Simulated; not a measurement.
# OsCaBa2O6, PBE: a self-consistent calculation at fixed positions

Program: an electronic-structure code (development build), plane waves with its own PAW datasets. The cell is a known structure type with other elements put in, at an estimated volume. It was generated, and needn't be a real material.

## Input

Lengths are in Å, energies in eV and positions fractional. Keys for the starting density, mixing and convergence are left out.

```yaml
crystal:
  lattice:
    - [0.0, 4.14793965, 4.14793965]
    - [4.14793965, 0.0, 4.14793965]
    - [4.14793965, 4.14793965, 0.0]
  atoms:
    - { symbol: Os, position: [0.0, 0.0, 0.0], spin: 2.0 }
    - { symbol: Ca, position: [0.5, 0.5, 0.5] }
    - { symbol: Ba, position: [0.25, 0.25, 0.25] }
    - { symbol: Ba, position: [0.75, 0.75, 0.75] }
    - { symbol: O, position: [0.774835242, 0.225164758, 0.225164758] }
    - { symbol: O, position: [0.225164758, 0.774835242, 0.774835242] }
    - { symbol: O, position: [0.225164758, 0.774835242, 0.225164758] }
    - { symbol: O, position: [0.774835242, 0.225164758, 0.774835242] }
    - { symbol: O, position: [0.225164758, 0.225164758, 0.774835242] }
    - { symbol: O, position: [0.774835242, 0.774835242, 0.225164758] }
kpoints:
  mp_grid: { grid: [4, 4, 4], shift: [0.0, 0.0, 0.0] }
magnetization:
  spin_polarized: true
scf:
  occupations: { method: fermi_dirac }
hamiltonian:
  pseudopotentials: { kind: paw }
  xc: pbe
basis:
  ecutwfc: 420
```

## Result

- Free energy: -28512.8704 eV per cell, -2851.2870 eV per atom (its zero depends on the PAW datasets)
- Energy extrapolated to zero smearing: -28512.7929 eV per cell
- Valence electrons: 82
- k-points at the start of the run: 8
- Spin: collinear
- Total spin moment of the cell: about 1.6 μB

Electrons near each atom are the smooth valence density's integral over a sphere (radii in Å: Os 1.40, Ca 1.40, Ba 1.40, O 0.95). The spheres may overlap, only waves up to 11 Å⁻¹ are summed, and the values aren't ionic charges. The spin moments are the program's own, from other spheres that don't overlap.

| Atom | Electrons | Spin moment, μB |
|---|---|---|
| Os 1 | 16.42 | 0.64 |
| Ca 2 | 8.81 | 0.01 |
| Ba 3 | 7.37 | 0.02 |
| Ba 4 | 7.37 | 0.02 |
| O 5 | 5.76 | 0.06 |
| O 6 | 5.76 | 0.06 |
| O 7 | 5.76 | 0.06 |
| O 8 | 5.76 | 0.06 |
| O 9 | 5.76 | 0.06 |
| O 10 | 5.76 | 0.06 |

Long-wave Fourier components of the smooth valence density, as its integral over the cell times exp(-iG·r), in electrons:

| h k l | d, Å | Re | Im |
|---|---|---|---|
| 0 0 1 | 4.790 | 9.68 | 0.00 |
| 0 1 0 | 4.790 | 9.68 | 0.00 |
| 1 0 0 | 4.790 | 9.68 | 0.00 |
| 1 1 1 | 4.790 | 9.68 | 0.00 |
| 0 1 1 | 4.148 | 18.6 | 0.00 |
| 1 0 1 | 4.148 | 18.6 | 0.00 |
| 1 1 0 | 4.148 | 18.6 | 0.00 |
| 0 1 -1 | 2.933 | 12.7 | 0.00 |
| 1 0 -1 | 2.933 | 12.7 | 0.00 |
| 1 1 2 | 2.933 | 12.7 | 0.00 |
| 1 2 1 | 2.933 | 12.7 | 0.00 |
| 1 -1 0 | 2.933 | 12.7 | 0.00 |
| 2 1 1 | 2.933 | 12.7 | 0.00 |
| 0 1 2 | 2.501 | 1.28 | 0.00 |

This state isn't known to be the ground state.
